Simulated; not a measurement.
# Na4Ag2Sb2, PBE: a self-consistent calculation at fixed positions

Program: an electronic-structure code (development build), plane waves with its own PAW datasets. The cell is strained, with displaced atoms. It was generated, and needn't be a real material.

## Input

Lengths are in Å, energies in eV and positions fractional. Keys for the starting density, mixing and convergence are left out.

```yaml
crystal:
  lattice:
    - [4.749352, 3.887303, -0.076827]
    - [4.673729, -3.798389, 0.1152]
    - [-0.023841, 0.140273, -5.717917]
  atoms:
    - { symbol: Na, position: [0.677607, 0.938695, 0.754953] }
    - { symbol: Na, position: [0.325902, 0.045023, 0.202931] }
    - { symbol: Na, position: [0.965655, 0.680055, 0.271827] }
    - { symbol: Na, position: [0.058561, 0.248885, 0.824859] }
    - { symbol: Ag, position: [0.468363, 0.53081, 0.981345] }
    - { symbol: Ag, position: [0.49994, 0.494202, 0.502618] }
    - { symbol: Sb, position: [0.217052, 0.718688, 0.759328] }
    - { symbol: Sb, position: [0.815656, 0.233535, 0.24239] }
kpoints:
  mp_grid: { grid: [3, 3, 3], shift: [0.5, 0.5, 0.5] }
magnetization:
  spin_polarized: false
scf:
  occupations: { method: fermi_dirac }
  lower_state_search: "off"
hamiltonian:
  pseudopotentials: { kind: paw }
  xc: pbe
basis:
  ecutwfc: 420
```

## Result

- Free energy: -34096.2767 eV per cell, -4262.0346 eV per atom (its zero depends on the PAW datasets)
- Energy extrapolated to zero smearing: -34096.2765 eV per cell
- Valence electrons: 104
- k-points at the start of the run: 14
- Spin: not polarised

Electrons near each atom are the smooth valence density's integral over a sphere (radii in Å: Na 1.40, Ag 1.40, Sb 1.40). The spheres may overlap, only waves up to 11 Å⁻¹ are summed, and the values aren't ionic charges.

| Atom | Electrons |
|---|---|
| Na 1 | 8.22 |
| Na 2 | 8.24 |
| Na 3 | 8.27 |
| Na 4 | 8.32 |
| Ag 5 | 18.39 |
| Ag 6 | 18.26 |
| Sb 7 | 13.63 |
| Sb 8 | 13.21 |

Long-wave Fourier components of the smooth valence density, as the integral over the cell of the density times exp(-iG·r), in electrons:

| h k l | d, Å | Re | Im |
|---|---|---|---|
| 1 0 0 | 6.010 | -17.5 | -5.23 |
| 0 1 0 | 5.895 | -22.9 | 2.44 |
| 0 0 1 | 5.713 | 6.38 | 1.74 |
| 1 1 0 | 4.711 | 35.8 | 0.17 |
| 1 0 1 | 4.211 | 14.5 | -11.5 |
| 0 1 -1 | 4.195 | 17.1 | 0.88 |
| 1 0 -1 | 4.074 | -10.5 | -1.05 |
| 0 1 1 | 4.016 | -10.5 | -3.27 |
| 1 -1 0 | 3.839 | 7.20 | 10.1 |
| 1 1 -1 | 3.651 | 4.12 | -8.57 |
| 1 1 1 | 3.619 | -6.49 | -2.47 |
| 1 -1 1 | 3.262 | -22.4 | 12.9 |
| 1 -1 -1 | 3.115 | 19.9 | 2.76 |
| 2 0 0 | 3.005 | 13.2 | 6.38 |

This state isn't known to be the ground state.
